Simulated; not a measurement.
# GeBaAg2Se4, r2SCAN: a self-consistent calculation at fixed positions

Program: an electronic-structure code (development build), plane waves with its own PAW datasets. The cell is a slab in vacuum. It was generated, and needn't be a real material.

## Input

Lengths are in Å, energies in eV and positions fractional. Keys for the starting density, mixing and convergence are left out.

```yaml
crystal:
  lattice:
    - [6.630325, 0.0, 0.0]
    - [-2.509933, 6.129419, 0.0]
    - [0.0, 0.0, 15.925313]
  atoms:
    - { symbol: Ge, position: [0.753358, 0.248833, 0.19904] }
    - { symbol: Ba, position: [0.014189, 0.951265, 0.024398] }
    - { symbol: Ag, position: [0.408803, 0.582455, 0.094734] }
    - { symbol: Ag, position: [0.103732, 0.931818, 0.30254] }
    - { symbol: Se, position: [0.917417, 0.482449, 0.314632] }
    - { symbol: Se, position: [0.396842, 0.269814, 0.19185] }
    - { symbol: Se, position: [0.736127, 0.903685, 0.204298] }
    - { symbol: Se, position: [0.96328, 0.440255, 0.076023] }
kpoints:
  mp_grid: { grid: [3, 3, 1], shift: [0.0, 0.5, 0.0] }
magnetization:
  spin_polarized: false
scf:
  occupations: { method: fermi_dirac }
  lower_state_search: "off"
hamiltonian:
  pseudopotentials: { kind: paw }
  xc: r2scan
basis:
  ecutwfc: 500
```

## Result

- Free energy: -47389.8450 eV per cell, -5923.7306 eV per atom (its zero depends on the PAW datasets)
- Energy extrapolated to zero smearing: -47389.8224 eV per cell
- Valence electrons: 126
- k-points at the start of the run: 5
- Spin: not polarised

Electrons near each atom are the smooth valence density's integral over a sphere (radii in Å: Ge 1.40, Ba 1.40, Ag 1.40, Se 1.40). The spheres may overlap, only waves up to 11 Å⁻¹ are summed, and the values aren't ionic charges.

| Atom | Electrons |
|---|---|
| Ge 1 | 13.10 |
| Ba 2 | 7.27 |
| Ag 3 | 17.93 |
| Ag 4 | 17.80 |
| Se 5 | 14.94 |
| Se 6 | 15.01 |
| Se 7 | 15.05 |
| Se 8 | 15.02 |

Long-wave Fourier components of the smooth valence density, as its integral over the cell times exp(-iG·r), in electrons:

| h k l | d, Å | Re | Im |
|---|---|---|---|
| 0 0 1 | 15.925 | 40.8 | -94.6 |
| 0 0 2 | 7.963 | -35.7 | -35.7 |
| 1 0 0 | 6.136 | 20.5 | 8.51 |
| 0 1 0 | 6.129 | -10.6 | -7.96 |
| 1 0 1 | 5.726 | 4.36 | -11.9 |
| 1 0 -1 | 5.726 | -16.4 | 12.0 |
| 0 1 1 | 5.720 | -23.4 | -1.78 |
| 0 1 -1 | 5.720 | -4.74 | -6.30 |
| 1 -1 0 | 5.503 | -0.77 | -3.48 |
| 0 0 3 | 5.308 | -1.57 | 3.05 |
| 1 -1 1 | 5.201 | -3.43 | 19.4 |
| 1 -1 -1 | 5.201 | 11.4 | 16.9 |
| 1 0 2 | 4.860 | 3.37 | 10.4 |
| 1 0 -2 | 4.860 | -4.86 | -37.3 |

This state isn't known to be the ground state.
